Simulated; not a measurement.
# Mo6Se8Eu, a composed functional: a self-consistent calculation at fixed positions

Program: an electronic-structure code (development build), plane waves with its own PAW datasets. The cell is a known structure type with other elements put in, then strained and with its atoms displaced. It was generated, and needn't be a real material.

## Input

Lengths are in Å, energies in eV and positions fractional. Keys for the starting density, mixing and convergence are left out.

```yaml
crystal:
  lattice:
    - [6.893684, 0.014815, -0.065602]
    - [0.105381, 7.171505, 0.076006]
    - [0.15738, 0.166802, 6.891496]
  atoms:
    - { symbol: Mo, position: [0.55047, 0.210087, 0.389341] }
    - { symbol: Mo, position: [0.46582, 0.773475, 0.549805] }
    - { symbol: Se, position: [0.728148, 0.376522, 0.110108] }
    - { symbol: Se, position: [0.263843, 0.599573, 0.899652] }
    - { symbol: Se, position: [0.095369, 0.743314, 0.366422] }
    - { symbol: Se, position: [0.83989, 0.249994, 0.620605] }
    - { symbol: Se, position: [0.380367, 0.083341, 0.756884] }
    - { symbol: Se, position: [0.655488, 0.899502, 0.238823] }
    - { symbol: Se, position: [0.214933, 0.200028, 0.237597] }
    - { symbol: Se, position: [0.740662, 0.800102, 0.710817] }
    - { symbol: Mo, position: [0.413689, 0.586825, 0.202679] }
    - { symbol: Mo, position: [0.62748, 0.426256, 0.74513] }
    - { symbol: Eu, position: [0.002465, 0.996101, 0.00921] }
    - { symbol: Mo, position: [0.235019, 0.389428, 0.538824] }
    - { symbol: Mo, position: [0.766616, 0.54188, 0.43207] }
kpoints:
  mp_grid: { grid: [3, 3, 3], shift: [0.5, 0.0, 0.5] }
magnetization:
  spin_polarized: false
scf:
  occupations: { method: fermi_dirac }
  lower_state_search: standard
hamiltonian:
  pseudopotentials: { kind: paw }
  xc: { exchange: r2scan, correlation: pbe }
basis:
  ecutwfc: 500
```

## Result

- Free energy: -82400.1409 eV per cell, -5493.3427 eV per atom (its zero depends on the PAW datasets)
- Energy extrapolated to zero smearing: -82399.9908 eV per cell
- Valence electrons: 229
- k-points at the start of the run: 14
- Spin: not polarised

Electrons near each atom are the smooth valence density's integral over a sphere (radii in Å: Mo 1.40, Se 1.40, Eu 1.40). The spheres may overlap, only waves up to 11 Å⁻¹ are summed, and the values aren't ionic charges.

| Atom | Electrons |
|---|---|
| Mo 1 | 12.65 |
| Mo 2 | 12.70 |
| Se 3 | 15.27 |
| Se 4 | 15.17 |
| Se 5 | 15.07 |
| Se 6 | 15.70 |
| Se 7 | 15.03 |
| Se 8 | 15.18 |
| Se 9 | 15.24 |
| Se 10 | 15.34 |
| Mo 11 | 12.54 |
| Mo 12 | 12.96 |
| Eu 13 | 14.66 |
| Mo 14 | 12.36 |
| Mo 15 | 12.77 |

Long-wave Fourier components of the smooth valence density, as its integral over the cell times exp(-iG·r), in electrons:

| h k l | d, Å | Re | Im |
|---|---|---|---|
| 0 1 0 | 7.167 | -12.8 | -3.57 |
| 1 0 0 | 6.893 | -25.6 | 9.88 |
| 0 0 1 | 6.891 | -24.4 | -8.55 |
| 0 1 1 | 5.056 | 10.6 | 0.50 |
| 1 1 0 | 5.009 | 11.7 | -1.79 |
| 1 -1 0 | 4.928 | 7.82 | -0.79 |
| 1 0 1 | 4.904 | 4.82 | -15.0 |
| 0 1 -1 | 4.883 | 8.36 | -0.15 |
| 1 0 -1 | 4.842 | 17.1 | -4.36 |
| 1 1 1 | 4.118 | 32.9 | 0.18 |
| 1 -1 -1 | 4.037 | 15.5 | 8.22 |
| 1 1 -1 | 3.988 | 18.9 | 3.95 |
| 1 -1 1 | 3.981 | 10.5 | -2.16 |
| 0 2 0 | 3.584 | -16.4 | 3.03 |

This state isn't known to be the ground state.
